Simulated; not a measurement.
# K3Ag3As2, a composed functional: a self-consistent calculation at fixed positions

Program: an electronic-structure code (development build), plane waves with its own PAW datasets. The cell is strained, with displaced atoms. It was generated, and needn't be a real material.

## Input

Lengths are in Å, energies in eV and positions fractional. Keys for the starting density, mixing and convergence are left out.

```yaml
crystal:
  lattice:
    - [3.004327, 5.019849, -0.034172]
    - [-3.109804, 5.080747, -0.099982]
    - [-2.996456, 1.621855, 7.528097]
  atoms:
    - { symbol: K, position: [0.518047, 0.971142, 0.497184] }
    - { symbol: Ag, position: [0.483369, 0.524439, 0.993373] }
    - { symbol: Ag, position: [0.016454, 0.487682, 0.011267] }
    - { symbol: Ag, position: [0.508, 0.980104, 0.997214] }
    - { symbol: K, position: [0.093259, 0.81475, 0.270993] }
    - { symbol: K, position: [0.910361, 0.199757, 0.712941] }
    - { symbol: As, position: [0.766644, 0.493392, 0.269161] }
    - { symbol: As, position: [0.236865, 0.527125, 0.744254] }
kpoints:
  mp_grid: { grid: [2, 2, 1], shift: [0, 0, 0] }
magnetization:
  spin_polarized: false
scf:
  occupations: { method: fermi_dirac }
hamiltonian:
  pseudopotentials: { kind: paw }
  xc:
    exchange: pbe
    correlation: pbe
    exx: [{ coeff: 0.271, omega: 0.887 }, { coeff: 0.067 }]
basis:
  ecutwfc: 420
```

## Result

The hybrid ran on the mesh above. Its free energy and density were then corrected to a 4×4×3 mesh, by adding the change that a PBE run showed between the two meshes.

- Free energy: -37114.0085 eV per cell, -4639.2511 eV per atom (its zero depends on the PAW datasets)
- Valence electrons: 114
- k-points at the start of the run: 4
- Spin: not polarised

Electrons near each atom are the smooth valence density's integral over a sphere (radii in Å: K 1.40, Ag 1.40, As 1.40). The spheres may overlap, only waves up to 11 Å⁻¹ are summed, and the values aren't ionic charges.

| Atom | Electrons |
|---|---|
| K 1 | 7.80 |
| Ag 2 | 18.13 |
| Ag 3 | 18.10 |
| Ag 4 | 18.02 |
| K 5 | 7.84 |
| K 6 | 7.84 |
| As 7 | 14.00 |
| As 8 | 14.04 |

Long-wave Fourier components of the smooth valence density, as its integral over the cell times exp(-iG·r), in electrons:

| h k l | d, Å | Re | Im |
|---|---|---|---|
| 0 0 1 | 7.580 | 40.1 | -0.41 |
| 0 1 1 | 5.105 | -11.9 | 2.80 |
| 1 0 0 | 5.059 | -9.01 | -1.92 |
| 1 1 0 | 4.955 | -11.6 | -2.71 |
| 0 1 0 | 4.843 | -29.8 | 5.88 |
| 1 0 -1 | 4.708 | -29.4 | -2.45 |
| 1 1 1 | 4.572 | -28.0 | 3.42 |
| 1 0 1 | 3.839 | 5.85 | -6.34 |
| 1 1 -1 | 3.823 | 5.67 | -2.35 |
| 0 1 2 | 3.809 | 6.02 | 1.72 |
| 0 0 2 | 3.790 | 15.3 | 0.69 |
| 0 1 -1 | 3.499 | -26.2 | 2.22 |
| 1 0 -2 | 3.411 | -28.6 | 3.55 |
| 1 1 2 | 3.338 | -26.2 | -0.28 |

This state isn't known to be the ground state.
